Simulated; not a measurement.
# Fe2Sb4, a composed functional: a self-consistent calculation at fixed positions

Program: an electronic-structure code (development build), plane waves with its own PAW datasets. The cell is a known structure type with other elements put in, at an estimated volume. It was generated, and needn't be a real material.

## Input

Lengths are in Å, energies in eV and positions fractional. Keys for the starting density, mixing and convergence are left out.

```yaml
crystal:
  lattice:
    - [5.9295159, 0.0, 0.0]
    - [0.0, 6.64975765, 0.0]
    - [0.0, 0.0, 3.16731072]
  atoms:
    - { symbol: Fe, position: [0.0, 0.0, 0.0] }
    - { symbol: Fe, position: [0.5, 0.5, 0.5] }
    - { symbol: Sb, position: [0.1812, 0.359, 0.0] }
    - { symbol: Sb, position: [0.8188, 0.641, 0.0] }
    - { symbol: Sb, position: [0.6812, 0.141, 0.5] }
    - { symbol: Sb, position: [0.3188, 0.859, 0.5] }
kpoints:
  mp_grid: { grid: [3, 3, 6], shift: [0.5, 0.5, 0.5] }
magnetization:
  spin_polarized: false
scf:
  occupations: { method: fermi_dirac, width: 0.0432 }
  lower_state_search: "off"
hamiltonian:
  pseudopotentials: { kind: paw }
  xc:
    exchange: { pbe: { weight: 1.0, kappa: 0.987, mu: 0.2489 } }
    correlation: { pbe: { weight: 1.0, beta: 0.038 } }
basis:
  ecutwfc: 420
```

## Result

- Free energy: -35111.4599 eV per cell, -5851.9100 eV per atom (its zero depends on the PAW datasets)
- Energy extrapolated to zero smearing: -35111.4578 eV per cell
- Valence electrons: 92
- k-points at the start of the run: 12
- Spin: not polarised

Electrons near each atom are the smooth valence density's integral over a sphere (radii in Å: Fe 1.40, Sb 1.40). The spheres may overlap, only waves up to 11 Å⁻¹ are summed, and the values aren't ionic charges.

| Atom | Electrons |
|---|---|
| Fe 1 | 15.81 |
| Fe 2 | 15.81 |
| Sb 3 | 13.20 |
| Sb 4 | 13.20 |
| Sb 5 | 13.20 |
| Sb 6 | 13.20 |

Long-wave Fourier components of the smooth valence density, as its integral over the cell times exp(-iG·r), in electrons:

| h k l | d, Å | Re | Im |
|---|---|---|---|
| 1 1 0 | 4.426 | 15.1 | 0.00 |
| 1 -1 0 | 4.426 | 15.1 | 0.00 |
| 0 2 0 | 3.325 | 16.6 | 0.00 |
| 1 2 0 | 2.900 | 30.6 | 0.00 |
| 1 -2 0 | 2.900 | -30.6 | 0.00 |
| 0 1 1 | 2.860 | 0.77 | 0.00 |
| 0 1 -1 | 2.860 | 0.77 | 0.00 |
| 1 0 1 | 2.794 | 36.2 | 0.00 |
| 1 0 -1 | 2.794 | 36.2 | 0.00 |
| 2 1 0 | 2.708 | -19.1 | 0.00 |
| 2 -1 0 | 2.708 | 19.1 | 0.00 |
| 1 1 1 | 2.576 | -21.8 | 0.00 |
| 1 1 -1 | 2.576 | -21.8 | 0.00 |
| 1 -1 1 | 2.576 | 21.8 | 0.00 |

This state isn't known to be the ground state.
